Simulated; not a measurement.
# Ca2Mg4, HSE06: a self-consistent calculation at fixed positions

Program: an electronic-structure code (development build), plane waves with its own PAW datasets. The cell is a known structure type with other elements put in, at an estimated volume. It was generated, and needn't be a real material.

## Input

Lengths are in Å, energies in eV and positions fractional. Keys for the starting density, mixing and convergence are left out.

```yaml
crystal:
  lattice:
    - [0.0, 4.188798, 4.188798]
    - [4.188798, 0.0, 4.188798]
    - [4.188798, 4.188798, 0.0]
  atoms:
    - { symbol: Ca, position: [0.0, 0.0, 0.0] }
    - { symbol: Ca, position: [0.25, 0.25, 0.25] }
    - { symbol: Mg, position: [0.625, 0.625, 0.625] }
    - { symbol: Mg, position: [0.125, 0.625, 0.625] }
    - { symbol: Mg, position: [0.625, 0.625, 0.125] }
    - { symbol: Mg, position: [0.625, 0.125, 0.625] }
kpoints:
  mp_grid: { grid: [2, 2, 2], shift: [0, 0, 0] }
magnetization:
  spin_polarized: false
scf:
  occupations: { method: fermi_dirac }
hamiltonian:
  pseudopotentials: { kind: paw }
  xc: hse06
basis:
  ecutwfc: 420
```

## Result

The hybrid ran on the mesh above. Its free energy and density were then corrected to a 4×4×4 mesh, by adding the change that a PBE run showed between the two meshes.

- Free energy: -11331.8526 eV per cell, -1888.6421 eV per atom (its zero depends on the PAW datasets)
- Valence electrons: 60
- k-points at the start of the run: 3
- Spin: not polarised

Electrons near each atom are the smooth valence density's integral over a sphere (radii in Å: Ca 1.40, Mg 1.40). The spheres may overlap, only waves up to 11 Å⁻¹ are summed, and the values aren't ionic charges.

| Atom | Electrons |
|---|---|
| Ca 1 | 8.38 |
| Ca 2 | 8.38 |
| Mg 3 | 8.99 |
| Mg 4 | 8.99 |
| Mg 5 | 8.99 |
| Mg 6 | 8.99 |

Long-wave Fourier components of the smooth valence density, as its integral over the cell times exp(-iG·r), in electrons:

| h k l | d, Å | Re | Im |
|---|---|---|---|
| 0 0 1 | 4.837 | -4.44 | 4.44 |
| 0 1 0 | 4.837 | -4.44 | 4.44 |
| 1 0 0 | 4.837 | -4.44 | 4.44 |
| 1 1 1 | 4.837 | -4.44 | -4.44 |
| 1 2 1 | 2.962 | 10.9 | 0.00 |
| 2 1 1 | 2.962 | 10.9 | 0.00 |
| 0 1 -1 | 2.962 | 10.9 | 0.00 |
| 1 0 -1 | 2.962 | 10.9 | 0.00 |
| 1 1 2 | 2.962 | 10.9 | 0.00 |
| 1 -1 0 | 2.962 | 10.9 | 0.00 |
| 0 1 2 | 2.526 | 14.0 | 14.0 |
| 0 2 1 | 2.526 | 14.0 | 14.0 |
| 1 0 2 | 2.526 | 14.0 | 14.0 |
| 1 2 2 | 2.526 | 14.0 | -14.0 |

This state isn't known to be the ground state.
